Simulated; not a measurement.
# Pb3CeLaFeGe3, PBE: a self-consistent calculation at fixed positions

Program: an electronic-structure code (development build), plane waves with its own PAW datasets. The cell is a stack of two films. It was generated, and needn't be a real material.

## Input

Lengths are in Å, energies in eV and positions fractional. Keys for the starting density, mixing and convergence are left out.

```yaml
crystal:
  lattice:
    - [4.731601, -0.018832, -0.051629]
    - [-0.018832, 4.729177, -0.01618]
    - [-0.120869, -0.037878, 10.971286]
  atoms:
    - { symbol: Pb, position: [0.350965, 0.738544, 0.1263], spin: 0.0 }
    - { symbol: Pb, position: [0.828733, 0.739101, 0.376645], spin: 0.0 }
    - { symbol: Pb, position: [0.294227, 0.254396, 0.378749], spin: 0.0 }
    - { symbol: Ce, position: [0.822737, 0.235681, 0.122968], spin: 1.0 }
    - { symbol: La, position: [0.68603, 0.423857, 0.595742], spin: 0.0 }
    - { symbol: Fe, position: [0.650675, 0.439427, 0.877457], spin: -4.0 }
    - { symbol: Ge, position: [0.173376, 0.993128, 0.664286], spin: 0.0 }
    - { symbol: Ge, position: [0.189985, 0.423673, 0.810243], spin: 0.0 }
    - { symbol: Ge, position: [0.695904, 0.893769, 0.806569], spin: 0.0 }
kpoints:
  mp_grid: { grid: [4, 4, 2], shift: [0.0, 0.0, 0.5] }
magnetization:
  spin_polarized: true
scf:
  occupations: { method: fermi_dirac }
hamiltonian:
  pseudopotentials: { kind: paw }
  xc: pbe
basis:
  ecutwfc: 420
```

## Result

- Free energy: -65910.9050 eV per cell, -7323.4339 eV per atom (its zero depends on the PAW datasets)
- Energy extrapolated to zero smearing: -65910.7189 eV per cell
- Valence electrons: 123
- k-points at the start of the run: 16
- Spin: collinear
- Total spin moment of the cell: about -0.3 μB

Electrons near each atom are the smooth valence density's integral over a sphere (radii in Å: Pb 1.40, Ce 1.40, La 1.40, Fe 1.40, Ge 1.40). The spheres may overlap, only waves up to 11 Å⁻¹ are summed, and the values aren't ionic charges. The spin moments are the program's own, from other spheres that don't overlap.

| Atom | Electrons | Spin moment, μB |
|---|---|---|
| Pb 1 | 12.04 | 0.03 |
| Pb 2 | 12.07 | 0.01 |
| Pb 3 | 12.04 | 0.01 |
| Ce 4 | 9.30 | 0.93 |
| La 5 | 8.30 | 0.04 |
| Fe 6 | 15.67 | -1.56 |
| Ge 7 | 12.78 | 0.00 |
| Ge 8 | 12.91 | 0.03 |
| Ge 9 | 12.83 | 0.03 |

Long-wave Fourier components of the smooth valence density, as its integral over the cell times exp(-iG·r), in electrons:

| h k l | d, Å | Re | Im |
|---|---|---|---|
| 0 0 1 | 10.969 | 3.81 | 17.8 |
| 0 0 2 | 5.485 | -20.0 | 15.3 |
| 1 0 0 | 4.731 | -5.70 | 4.98 |
| 0 1 0 | 4.729 | -9.58 | -3.21 |
| 1 0 -1 | 4.379 | -5.17 | 9.10 |
| 0 1 -1 | 4.354 | -15.4 | 3.57 |
| 0 1 1 | 4.332 | -4.89 | -1.31 |
| 1 0 1 | 4.310 | -13.6 | 6.15 |
| 0 0 3 | 3.656 | -14.3 | -18.6 |
| 1 0 -2 | 3.622 | 11.5 | 11.1 |
| 0 1 -2 | 3.594 | -11.4 | 15.4 |
| 0 1 2 | 3.569 | -1.61 | -21.5 |
| 1 0 2 | 3.544 | -18.2 | 0.98 |
| 1 -1 0 | 3.358 | 15.6 | -4.34 |

This state isn't known to be the ground state. An open f shell has many self-consistent states, and a run often ends in a higher one.
